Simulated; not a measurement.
# GdSb, r2SCAN: a self-consistent calculation at fixed positions

Program: an electronic-structure code (development build), plane waves with its own PAW datasets. The cell is a known structure type with other elements put in, at an estimated volume. It was generated, and needn't be a real material.

## Input

Lengths are in Å, energies in eV and positions fractional. Keys for the starting density, mixing and convergence are left out.

```yaml
crystal:
  lattice:
    - [0.0, 3.039913, 3.039913]
    - [3.039913, 0.0, 3.039913]
    - [3.039913, 3.039913, 0.0]
  atoms:
    - { symbol: Gd, position: [0.0, 0.0, 0.0] }
    - { symbol: Sb, position: [0.5, 0.5, 0.5] }
kpoints:
  mp_grid: { grid: [5, 5, 5], shift: [0.0, 0.0, 0.0] }
magnetization:
  spin_polarized: false
scf:
  occupations: { method: gaussian, width: 0.145 }
  lower_state_search: standard
hamiltonian:
  pseudopotentials: { kind: paw }
  xc: r2scan
basis:
  ecutwfc: 500
```

## Result

- Free energy: -15839.6904 eV per cell, -7919.8452 eV per atom (its zero depends on the PAW datasets)
- Energy extrapolated to zero smearing: -15839.6723 eV per cell
- Valence electrons: 33
- k-points at the start of the run: 63 (the crystal's symmetry wasn't imposed)
- Spin: not polarised

Electrons near each atom are the smooth valence density's integral over a sphere (radii in Å: Gd 1.40, Sb 1.40). The spheres may overlap, only waves up to 11 Å⁻¹ are summed, and the values aren't ionic charges.

| Atom | Electrons |
|---|---|
| Gd 1 | 15.86 |
| Sb 2 | 13.37 |

Long-wave Fourier components of the smooth valence density, as its integral over the cell times exp(-iG·r), in electrons:

| h k l | d, Å | Re | Im |
|---|---|---|---|
| 0 1 0 | 3.510 | 1.77 | 0.00 |
| 1 0 0 | 3.510 | 1.73 | 0.00 |
| 0 0 1 | 3.510 | 1.73 | 0.00 |
| 1 1 1 | 3.510 | 1.73 | 0.00 |
| 0 1 1 | 3.040 | 19.6 | 0.00 |
| 1 0 1 | 3.040 | 19.6 | 0.00 |
| 1 1 0 | 3.040 | 19.6 | 0.00 |
| 0 1 -1 | 2.150 | 13.7 | 0.00 |
| 1 0 -1 | 2.150 | 13.7 | 0.00 |
| 1 1 2 | 2.150 | 13.7 | 0.00 |
| 1 2 1 | 2.150 | 13.7 | 0.00 |
| 1 -1 0 | 2.150 | 13.7 | 0.00 |
| 2 1 1 | 2.150 | 13.7 | 0.00 |
| 0 2 1 | 1.833 | 0.57 | 0.00 |

This state isn't known to be the ground state.
